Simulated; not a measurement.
# Te2Np2, PBE +U: a self-consistent calculation at fixed positions

Program: an electronic-structure code (development build), plane waves with its own PAW datasets. The cell is a known structure type with other elements put in, at an estimated volume. It was generated, and needn't be a real material.

## Input

Lengths are in Å, energies in eV and positions fractional. Keys for the starting density, mixing and convergence are left out.

```yaml
crystal:
  lattice:
    - [3.15289321, 6.30578641, 3.15289321]
    - [3.15289321, 0.0, 3.15289321]
    - [-3.15289321, 0.0, 3.15289321]
  atoms:
    - { symbol: Te, position: [0.0, 0.5, 0.5], spin: 0.0 }
    - { symbol: Te, position: [0.5, 0.5, 0.0], spin: 0.0 }
    - { symbol: Np, position: [0.0, 0.0, 0.0], spin: 3.0 }
    - { symbol: Np, position: [0.5, 0.0, 0.5], spin: 3.0 }
kpoints:
  mp_grid: { grid: [3, 5, 4], shift: [0.0, 0.5, 0.0] }
magnetization:
  spin_polarized: true
scf:
  occupations: { method: fermi_dirac }
hamiltonian:
  pseudopotentials: { kind: paw }
  xc: pbe
  hubbard: { projectors: atomic, sites: [{ species: Np, l: f, u_eff: 4.2 }] }
basis:
  ecutwfc: 420
```

## Result

- Free energy: -43089.7470 eV per cell, -10772.4368 eV per atom (its zero depends on the PAW datasets)
- Energy extrapolated to zero smearing: -43089.7117 eV per cell
- Valence electrons: 62
- k-points at the start of the run: 31 (the crystal's symmetry wasn't imposed)
- Spin: collinear
- Total spin moment of the cell: about 8.6 μB

Electrons near each atom are the smooth valence density's integral over a sphere (radii in Å: Te 1.40, Np 1.40). The spheres may overlap, only waves up to 11 Å⁻¹ are summed, and the values aren't ionic charges. The spin moments are the program's own, from other spheres that don't overlap.

| Atom | Electrons | Spin moment, μB |
|---|---|---|
| Te 1 | 14.30 | -0.04 |
| Te 2 | 14.30 | -0.04 |
| Np 3 | 12.04 | 3.94 |
| Np 4 | 12.04 | 3.93 |

Long-wave Fourier components of the smooth valence density, as the integral over the cell of the density times exp(-iG·r), in electrons:

| h k l | d, Å | Re | Im |
|---|---|---|---|
| 0 1 0 | 3.641 | -5.35 | 0.00 |
| 1 0 1 | 3.641 | -5.34 | 0.00 |
| 1 0 -1 | 3.641 | -5.35 | 0.00 |
| 2 1 0 | 3.641 | -5.35 | 0.00 |
| 1 1 1 | 3.153 | 33.6 | 0.00 |
| 1 1 -1 | 3.153 | 33.6 | 0.00 |
| 2 0 0 | 3.153 | 33.6 | 0.00 |
| 0 0 2 | 2.229 | 21.6 | 0.00 |
| 2 2 0 | 2.229 | 21.6 | 0.00 |
| 1 -1 1 | 2.229 | 21.6 | 0.00 |
| 1 -1 -1 | 2.229 | 21.6 | 0.00 |
| 3 1 1 | 2.229 | 21.6 | 0.00 |
| 3 1 -1 | 2.229 | 21.6 | 0.00 |
| 1 1 2 | 1.994 | -0.03 | 0.00 |

This state isn't known to be the ground state. An open f shell has many self-consistent states, and a run often ends in a higher one.
